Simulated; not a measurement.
# La2Zn6In3, a composed functional: a self-consistent calculation at fixed positions

Program: an electronic-structure code (development build), plane waves with its own PAW datasets. The cell is a known structure type with other elements put in, then strained and with its atoms displaced. It was generated, and needn't be a real material.

## Input

Lengths are in Å, energies in eV and positions fractional. Keys for the starting density, mixing and convergence are left out.

```yaml
crystal:
  lattice:
    - [3.874596, 6.873105, -0.014977]
    - [-3.927601, 6.903708, 0.002118]
    - [-0.009071, -0.003939, 4.228905]
  atoms:
    - { symbol: La, position: [0.324696, 0.339686, 0.977131] }
    - { symbol: La, position: [0.652747, 0.683872, 0.989336] }
    - { symbol: Zn, position: [0.724159, 0.295606, 0.531462] }
    - { symbol: Zn, position: [0.279646, 0.013476, 0.500923] }
    - { symbol: Zn, position: [0.002942, 0.723201, 0.498893] }
    - { symbol: In, position: [0.382822, 0.610668, 0.492122] }
    - { symbol: In, position: [0.604957, 0.018951, 0.509373] }
    - { symbol: In, position: [0.007716, 0.390045, 0.511071] }
    - { symbol: Zn, position: [0.188988, 0.791435, 0.025345] }
    - { symbol: Zn, position: [0.807861, 0.9997, 0.004604] }
    - { symbol: Zn, position: [0.001372, 0.182858, 0.994354] }
kpoints:
  mp_grid: { grid: [3, 3, 4], shift: [0.5, 0.0, 0.5] }
magnetization:
  spin_polarized: false
scf:
  occupations: { method: fermi_dirac, width: 0.0655 }
  lower_state_search: "off"
hamiltonian:
  pseudopotentials: { kind: paw }
  xc:
    exchange: { pbe: { weight: 1.0, kappa: 0.932, mu: 0.1425 } }
    correlation: lda
basis:
  ecutwfc: 420
```

## Result

- Free energy: -49152.5912 eV per cell, -4468.4174 eV per atom (its zero depends on the PAW datasets)
- Energy extrapolated to zero smearing: -49152.5514 eV per cell
- Valence electrons: 133
- k-points at the start of the run: 18
- Spin: not polarised

Electrons near each atom are the smooth valence density's integral over a sphere (radii in Å: La 1.40, Zn 1.40, In 1.40). The spheres may overlap, only waves up to 11 Å⁻¹ are summed, and the values aren't ionic charges.

| Atom | Electrons |
|---|---|
| La 1 | 8.31 |
| La 2 | 8.24 |
| Zn 3 | 11.27 |
| Zn 4 | 11.28 |
| Zn 5 | 11.30 |
| In 6 | 11.84 |
| In 7 | 11.79 |
| In 8 | 11.81 |
| Zn 9 | 11.46 |
| Zn 10 | 11.40 |
| Zn 11 | 11.35 |

Long-wave Fourier components of the smooth valence density, as its integral over the cell times exp(-iG·r), in electrons:

| h k l | d, Å | Re | Im |
|---|---|---|---|
| 1 1 0 | 6.888 | 10.7 | 2.19 |
| 0 1 0 | 6.812 | 9.97 | -0.76 |
| 1 0 0 | 6.766 | 11.2 | -2.07 |
| 0 0 1 | 4.229 | -16.3 | 2.55 |
| 1 2 0 | 3.971 | -17.4 | 11.8 |
| 2 1 0 | 3.944 | -10.4 | -7.66 |
| 1 -1 0 | 3.901 | -13.6 | 10.7 |
| 1 1 -1 | 3.607 | 9.32 | 2.44 |
| 1 1 1 | 3.601 | 10.8 | -0.56 |
| 0 1 1 | 3.597 | 14.8 | 1.01 |
| 1 0 -1 | 3.594 | 12.3 | 1.70 |
| 0 1 -1 | 3.588 | 5.64 | 3.29 |
| 1 0 1 | 3.579 | 6.21 | 0.27 |
| 2 2 0 | 3.444 | -5.42 | 1.65 |

This state isn't known to be the ground state.
